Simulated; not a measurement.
# Re4Rh2, ωPBEh: a self-consistent calculation at fixed positions

Program: an electronic-structure code (development build), plane waves with its own PAW datasets. The cell is a known structure type with other elements put in, at an estimated volume. It was generated, and needn't be a real material.

## Input

Lengths are in Å, energies in eV and positions fractional. Keys for the starting density, mixing and convergence are left out.

```yaml
crystal:
  lattice:
    - [0.0, 3.55099833, 3.55099833]
    - [3.55099833, 0.0, 3.55099833]
    - [3.55099833, 3.55099833, 0.0]
  atoms:
    - { symbol: Re, position: [0.625, 0.625, 0.625], spin: 2.0 }
    - { symbol: Re, position: [0.125, 0.625, 0.625], spin: -2.0 }
    - { symbol: Re, position: [0.625, 0.625, 0.125], spin: 2.0 }
    - { symbol: Re, position: [0.625, 0.125, 0.625], spin: -2.0 }
    - { symbol: Rh, position: [0.0, 0.0, 0.0], spin: 1.0 }
    - { symbol: Rh, position: [0.25, 0.25, 0.25], spin: -1.0 }
kpoints:
  mp_grid: { grid: [5, 5, 5], shift: [0, 0, 0] }
magnetization:
  spin_polarized: true
scf:
  occupations: { method: cold, width: 0.1445 }
hamiltonian:
  pseudopotentials: { kind: paw }
  xc: wpbeh
basis:
  ecutwfc: 420
```

## Result

- Free energy: -56237.7007 eV per cell, -9372.9501 eV per atom (its zero depends on the PAW datasets)
- Energy extrapolated to zero smearing: -56237.7023 eV per cell
- Valence electrons: 94
- k-points at the start of the run: 27
- Spin: collinear, with every site's spin moment under 0.01 μB

Electrons near each atom are the smooth valence density's integral over a sphere (radii in Å: Re 1.40, Rh 1.40). The spheres may overlap, only waves up to 11 Å⁻¹ are summed, and the values aren't ionic charges.

| Atom | Electrons |
|---|---|
| Re 1 | 14.20 |
| Re 2 | 14.20 |
| Re 3 | 14.20 |
| Re 4 | 14.20 |
| Rh 5 | 16.24 |
| Rh 6 | 16.24 |

Long-wave Fourier components of the smooth valence density, as its integral over the cell times exp(-iG·r), in electrons:

| h k l | d, Å | Re | Im |
|---|---|---|---|
| 0 0 1 | 4.100 | -1.93 | 1.93 |
| 0 1 0 | 4.100 | -1.93 | 1.93 |
| 1 0 0 | 4.100 | -1.93 | 1.93 |
| 1 1 1 | 4.100 | -1.93 | -1.93 |
| 0 1 -1 | 2.511 | 18.2 | 0.00 |
| 1 0 -1 | 2.511 | 18.2 | 0.00 |
| 1 1 2 | 2.511 | 18.2 | 0.00 |
| 1 2 1 | 2.511 | 18.2 | 0.00 |
| 1 -1 0 | 2.511 | 18.2 | 0.00 |
| 2 1 1 | 2.511 | 18.2 | 0.00 |
| 1 2 2 | 2.141 | 14.5 | -14.5 |
| 2 1 2 | 2.141 | 14.5 | -14.5 |
| 0 1 2 | 2.141 | 14.5 | 14.5 |
| 0 2 1 | 2.141 | 14.5 | 14.5 |

This state isn't known to be the ground state.
